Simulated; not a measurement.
# Co5Er, a composed functional: a self-consistent calculation at fixed positions

Program: an electronic-structure code (development build), plane waves with its own PAW datasets. The cell is a known structure type with other elements put in, at an estimated volume. It was generated, and needn't be a real material.

## Input

Lengths are in Å, energies in eV and positions fractional. Keys for the starting density, mixing and convergence are left out.

```yaml
crystal:
  lattice:
    - [4.827779, 0.0, 0.0]
    - [-2.413889, 4.180982, 0.0]
    - [0.0, 0.0, 3.942586]
  atoms:
    - { symbol: Co, position: [0.3333, 0.6667, 0.0] }
    - { symbol: Co, position: [0.6666, 0.3333, 0.0] }
    - { symbol: Er, position: [0.0, 0.0, 0.0] }
    - { symbol: Co, position: [0.5, 0.0, 0.5] }
    - { symbol: Co, position: [0.5, 0.5, 0.5] }
    - { symbol: Co, position: [0.0, 0.5, 0.5] }
kpoints:
  mp_grid: { grid: [4, 4, 5], shift: [0.0, 0.0, 0.5] }
magnetization:
  spin_polarized: false
scf:
  occupations: { method: gaussian, width: 0.1705 }
  lower_state_search: "off"
hamiltonian:
  pseudopotentials: { kind: paw }
  xc:
    exchange: { pbe: { weight: 1.0, kappa: 1.023, mu: 0.1405 } }
    correlation: lyp
basis:
  ecutwfc: 420
```

## Result

- Free energy: -37456.5654 eV per cell, -6242.7609 eV per atom (its zero depends on the PAW datasets)
- Energy extrapolated to zero smearing: -37456.3380 eV per cell
- Valence electrons: 107
- k-points at the start of the run: 21
- Spin: not polarised

Electrons near each atom are the smooth valence density's integral over a sphere (radii in Å: Co 1.39, Er 1.40). The spheres may overlap, only waves up to 11 Å⁻¹ are summed, and the values aren't ionic charges.

| Atom | Electrons |
|---|---|
| Co 1 | 17.00 |
| Co 2 | 17.00 |
| Er 3 | 20.12 |
| Co 4 | 17.04 |
| Co 5 | 17.04 |
| Co 6 | 17.04 |

Long-wave Fourier components of the smooth valence density, as its integral over the cell times exp(-iG·r), in electrons:

| h k l | d, Å | Re | Im |
|---|---|---|---|
| 0 1 0 | 4.181 | -11.5 | 0.00 |
| 1 0 0 | 4.181 | -11.5 | 0.00 |
| 1 -1 0 | 4.181 | -11.5 | 0.00 |
| 0 0 1 | 3.943 | 2.79 | 0.00 |
| 0 1 1 | 2.868 | 14.1 | 0.00 |
| 0 1 -1 | 2.868 | 14.1 | 0.00 |
| 1 0 1 | 2.868 | 14.1 | 0.00 |
| 1 0 -1 | 2.868 | 14.1 | 0.00 |
| 1 -1 1 | 2.868 | 14.1 | 0.00 |
| 1 -1 -1 | 2.868 | 14.1 | 0.00 |
| 1 1 0 | 2.414 | 23.3 | 0.01 |
| 1 -2 0 | 2.414 | 23.3 | 0.01 |
| 2 -1 0 | 2.414 | 23.3 | 0.01 |
| 0 2 0 | 2.091 | 30.5 | 0.00 |

This state isn't known to be the ground state.
